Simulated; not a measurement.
# SmO6C3H3, r2SCAN +U: a self-consistent calculation at fixed positions

Program: an electronic-structure code (development build), plane waves with its own PAW datasets. The cell is a slab in vacuum. It was generated, and needn't be a real material.

## Input

Lengths are in Å, energies in eV and positions fractional. Keys for the starting density, mixing and convergence are left out.

```yaml
crystal:
  lattice:
    - [6.367685, 0.0, 0.0]
    - [-2.574587, 5.782105, 0.0]
    - [0.0, 0.0, 14.955817]
  atoms:
    - { symbol: Sm, position: [0.170906, 0.160316, 0.189232] }
    - { symbol: O, position: [0.801427, 0.181015, 0.21987] }
    - { symbol: O, position: [0.197121, 0.781325, 0.2211] }
    - { symbol: O, position: [0.502999, 0.49581, 0.117239] }
    - { symbol: O, position: [0.290088, 0.032187, 0.039345] }
    - { symbol: O, position: [0.032525, 0.289649, 0.038135] }
    - { symbol: O, position: [0.83916, 0.832695, 0.105419] }
    - { symbol: C, position: [0.488089, 0.024937, 0.031219] }
    - { symbol: C, position: [0.030273, 0.48876, 0.031341] }
    - { symbol: C, position: [0.67459, 0.664757, 0.150306] }
    - { symbol: H, position: [0.599549, 0.076111, 0.09249] }
    - { symbol: H, position: [0.085269, 0.592032, 0.092611] }
    - { symbol: H, position: [0.690579, 0.674088, 0.225727] }
kpoints:
  mp_grid: { grid: [3, 3, 1], shift: [0.5, 0.0, 0.0] }
magnetization:
  spin_polarized: false
scf:
  occupations: { method: fermi_dirac }
hamiltonian:
  pseudopotentials: { kind: paw }
  xc: r2scan
  hubbard:
    projectors: all-electron-ortho-atomic
    sites: [{ species: Sm, l: f, u_eff: 7.31 }]
basis:
  ecutwfc: 500
```

## Result

- Free energy: -12452.6087 eV per cell, -957.8930 eV per atom (its zero depends on the PAW datasets)
- Energy extrapolated to zero smearing: -12452.4118 eV per cell
- Valence electrons: 67
- k-points at the start of the run: 5
- Spin: not polarised

Electrons near each atom are the smooth valence density's integral over a sphere (radii in Å: Sm 1.40, O 0.95, C 1.06, H 0.66). The spheres may overlap, only waves up to 11 Å⁻¹ are summed, and the values aren't ionic charges.

| Atom | Electrons |
|---|---|
| Sm 1 | 13.56 |
| O 2 | 5.31 |
| O 3 | 5.30 |
| O 4 | 5.93 |
| O 5 | 5.76 |
| O 6 | 5.78 |
| O 7 | 5.83 |
| C 8 | 4.26 |
| C 9 | 4.35 |
| C 10 | 5.15 |
| H 11 | 0.77 |
| H 12 | 0.80 |
| H 13 | 0.84 |

Eigenvalues of the Hubbard occupation matrices (for one spin):

- Sm 1 4f: 0.00 0.00 0.00 0.01 0.80 0.99 0.99

Long-wave Fourier components of the smooth valence density, as its integral over the cell times exp(-iG·r), in electrons:

| h k l | d, Å | Re | Im |
|---|---|---|---|
| 0 0 1 | 14.956 | 40.2 | -43.2 |
| 0 0 2 | 7.478 | -3.62 | -38.6 |
| 1 0 0 | 5.817 | 9.44 | -9.81 |
| 0 1 0 | 5.782 | 9.59 | -9.08 |
| 1 0 1 | 5.421 | -1.67 | -12.1 |
| 1 0 -1 | 5.421 | 9.88 | 1.24 |
| 0 1 1 | 5.393 | -1.00 | -12.2 |
| 0 1 -1 | 5.393 | 9.23 | 1.59 |
| 1 -1 0 | 5.324 | 10.3 | -0.39 |
| 1 -1 1 | 5.016 | 5.51 | -11.1 |
| 1 -1 -1 | 5.016 | 6.06 | 10.2 |
| 0 0 3 | 4.985 | -12.9 | -7.23 |
| 1 0 2 | 4.591 | -6.04 | -2.07 |
| 1 0 -2 | 4.591 | 0.04 | 3.86 |

This state isn't known to be the ground state.
